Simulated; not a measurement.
# Cs2Cl4Ag2, PBE: a self-consistent calculation at fixed positions

Program: an electronic-structure code (development build), plane waves with its own PAW datasets. The cell is strained, with displaced atoms. It was generated, and needn't be a real material.

## Input

Lengths are in Å, energies in eV and positions fractional. Keys for the starting density, mixing and convergence are left out.

```yaml
crystal:
  lattice:
    - [4.477246, -0.053774, -0.00376]
    - [2.356649, -9.514533, 0.125973]
    - [0.004887, 0.075717, -5.511745]
  atoms:
    - { symbol: Cs, position: [0.614741, 0.813225, 0.754229] }
    - { symbol: Cs, position: [0.409936, 0.203463, 0.264528] }
    - { symbol: Cl, position: [0.140911, 0.613898, 0.70927] }
    - { symbol: Cl, position: [0.753082, 0.441803, 0.227684] }
    - { symbol: Ag, position: [0.766467, 0.409351, 0.755086] }
    - { symbol: Ag, position: [0.212805, 0.610237, 0.289233] }
    - { symbol: Cl, position: [0.933604, 0.139684, 0.777868] }
    - { symbol: Cl, position: [0.169509, 0.822747, 0.310191] }
kpoints:
  mp_grid: { grid: [4, 2, 3], shift: [0.0, 0.5, 0.0] }
magnetization:
  spin_polarized: false
scf:
  occupations: { method: fermi_dirac }
  lower_state_search: "off"
hamiltonian:
  pseudopotentials: { kind: paw }
  xc: pbe
basis:
  ecutwfc: 420
```

## Result

- Free energy: -30847.4456 eV per cell, -3855.9307 eV per atom (its zero depends on the PAW datasets)
- Energy extrapolated to zero smearing: -30847.4455 eV per cell
- Valence electrons: 84
- k-points at the start of the run: 12
- Spin: not polarised

Electrons near each atom are the smooth valence density's integral over a sphere (radii in Å: Cs 1.40, Cl 1.28, Ag 1.40). The spheres may overlap, only waves up to 11 Å⁻¹ are summed, and the values aren't ionic charges.

| Atom | Electrons |
|---|---|
| Cs 1 | 6.76 |
| Cs 2 | 6.70 |
| Cl 3 | 6.35 |
| Cl 4 | 6.24 |
| Ag 5 | 17.86 |
| Ag 6 | 18.45 |
| Cl 7 | 6.20 |
| Cl 8 | 6.53 |

Long-wave Fourier components of the smooth valence density, as its integral over the cell times exp(-iG·r), in electrons:

| h k l | d, Å | Re | Im |
|---|---|---|---|
| 0 1 0 | 9.483 | -27.8 | 4.39 |
| 0 0 1 | 5.510 | -5.69 | 0.76 |
| 0 1 -1 | 4.822 | -8.77 | -7.16 |
| 0 2 0 | 4.741 | 1.43 | -3.04 |
| 0 1 1 | 4.709 | 13.8 | -4.52 |
| 1 1 0 | 4.381 | 17.0 | -0.62 |
| 1 0 0 | 4.333 | 7.57 | -0.30 |
| 1 2 0 | 3.696 | -26.6 | 0.90 |
| 0 2 -1 | 3.643 | 17.8 | 0.51 |
| 1 -1 0 | 3.612 | -25.1 | -5.33 |
| 0 2 1 | 3.547 | -15.8 | 6.50 |
| 1 1 -1 | 3.436 | -24.4 | -3.89 |
| 1 1 1 | 3.422 | 20.6 | -7.46 |
| 1 0 1 | 3.420 | -30.2 | 9.98 |

This state isn't known to be the ground state.
